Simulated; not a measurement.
# O2GaAs, a composed functional: a self-consistent calculation at fixed positions

Program: an electronic-structure code (development build), plane waves with its own PAW datasets. The cell is a known structure type with other elements put in, then strained and with its atoms displaced. It was generated, and needn't be a real material.

## Input

Lengths are in Å, energies in eV and positions fractional. Keys for the starting density, mixing and convergence are left out.

```yaml
crystal:
  lattice:
    - [3.128735, -0.057679, 0.041854]
    - [-1.61432, 2.718435, -0.015232]
    - [-1.511696, 0.936263, 4.985999]
  atoms:
    - { symbol: O, position: [0.362863, 0.79668, 0.708747] }
    - { symbol: O, position: [0.697164, 0.313582, 0.283185] }
    - { symbol: Ga, position: [0.522834, 0.512771, 0.50275] }
    - { symbol: As, position: [0.144909, 0.047626, 0.035288] }
kpoints:
  mp_grid: { grid: [5, 5, 2], shift: [0, 0, 0] }
magnetization:
  spin_polarized: false
scf:
  occupations: { method: fermi_dirac, width: 0.0486 }
hamiltonian:
  pseudopotentials: { kind: paw }
  xc:
    exchange: pbe
    correlation: pbe
    exx: { coeff: 0.247, omega: 0.119 }
basis:
  ecutwfc: 420
```

## Result

The hybrid ran on the mesh above. Its free energy and density were then corrected to a 7×7×4 mesh, by adding the change that a PBE run showed between the two meshes.

- Free energy: -9770.5519 eV per cell, -2442.6380 eV per atom (its zero depends on the PAW datasets)
- Valence electrons: 40
- k-points at the start of the run: 26
- Spin: not polarised

Electrons near each atom are the smooth valence density's integral over a sphere (radii in Å: O 0.95, Ga 1.40, As 1.40). The spheres may overlap, only waves up to 11 Å⁻¹ are summed, and the values aren't ionic charges.

| Atom | Electrons |
|---|---|
| O 1 | 5.70 |
| O 2 | 5.88 |
| Ga 3 | 12.89 |
| As 4 | 14.36 |

Long-wave Fourier components of the smooth valence density, as its integral over the cell times exp(-iG·r), in electrons:

| h k l | d, Å | Re | Im |
|---|---|---|---|
| 0 0 1 | 5.004 | -1.13 | -2.60 |
| 1 -1 -1 | 2.692 | 5.84 | -2.19 |
| 0 1 0 | 2.644 | 0.04 | -1.85 |
| 1 0 0 | 2.631 | -6.60 | -5.25 |
| 1 -1 0 | 2.598 | 8.89 | -6.60 |
| 0 1 1 | 2.535 | 8.69 | -2.78 |
| 0 0 2 | 2.502 | 9.19 | -4.40 |
| 1 0 -1 | 2.487 | 9.31 | -5.35 |
| 1 0 1 | 2.197 | 17.4 | -9.41 |
| 1 -1 -2 | 2.194 | 18.3 | -1.14 |
| 0 1 -1 | 2.180 | 21.6 | -3.53 |
| 1 -1 1 | 2.049 | -4.19 | -5.19 |
| 0 1 2 | 2.008 | 1.34 | -4.88 |
| 1 0 -2 | 1.966 | 4.26 | -3.62 |

This state isn't known to be the ground state.
